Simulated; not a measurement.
# LaS, r2SCAN: a self-consistent calculation at fixed positions

Program: an electronic-structure code (development build), plane waves with its own PAW datasets. The cell is a known structure type with other elements put in, at an estimated volume. It was generated, and needn't be a real material.

## Input

Lengths are in Å, energies in eV and positions fractional. Keys for the starting density, mixing and convergence are left out.

```yaml
crystal:
  lattice:
    - [0.0, 2.959009, 2.959009]
    - [2.959009, 0.0, 2.959009]
    - [2.959009, 2.959009, 0.0]
  atoms:
    - { symbol: La, position: [0.0, 0.0, 0.0] }
    - { symbol: S, position: [0.5, 0.5, 0.5] }
kpoints:
  mp_grid: { grid: [5, 5, 5], shift: [0.0, 0.0, 0.0] }
magnetization:
  spin_polarized: false
scf:
  occupations: { method: fermi_dirac }
  lower_state_search: "off"
hamiltonian:
  pseudopotentials: { kind: paw }
  xc: r2scan
basis:
  ecutwfc: 500
```

## Result

- Free energy: -7175.3937 eV per cell, -3587.6968 eV per atom (its zero depends on the PAW datasets)
- Energy extrapolated to zero smearing: -7175.3757 eV per cell
- Valence electrons: 17
- k-points at the start of the run: 10
- Spin: not polarised

Electrons near each atom are the smooth valence density's integral over a sphere (radii in Å: La 1.40, S 1.32). The spheres may overlap, only waves up to 11 Å⁻¹ are summed, and the values aren't ionic charges.

| Atom | Electrons |
|---|---|
| La 1 | 8.21 |
| S 2 | 5.45 |

Long-wave Fourier components of the smooth valence density, as its integral over the cell times exp(-iG·r), in electrons:

| h k l | d, Å | Re | Im |
|---|---|---|---|
| 0 0 1 | 3.417 | 1.61 | 0.00 |
| 0 1 0 | 3.417 | 1.61 | 0.00 |
| 1 0 0 | 3.417 | 1.61 | 0.00 |
| 1 1 1 | 3.417 | 1.61 | 0.00 |
| 0 1 1 | 2.959 | 6.50 | 0.00 |
| 1 0 1 | 2.959 | 6.50 | 0.00 |
| 1 1 0 | 2.959 | 6.50 | 0.00 |
| 0 1 -1 | 2.092 | 2.63 | 0.00 |
| 1 0 -1 | 2.092 | 2.63 | 0.00 |
| 1 1 2 | 2.092 | 2.63 | 0.00 |
| 1 2 1 | 2.092 | 2.63 | 0.00 |
| 1 -1 0 | 2.092 | 2.63 | 0.00 |
| 2 1 1 | 2.092 | 2.63 | 0.00 |
| 0 1 2 | 1.784 | 0.49 | 0.00 |

This state isn't known to be the ground state.
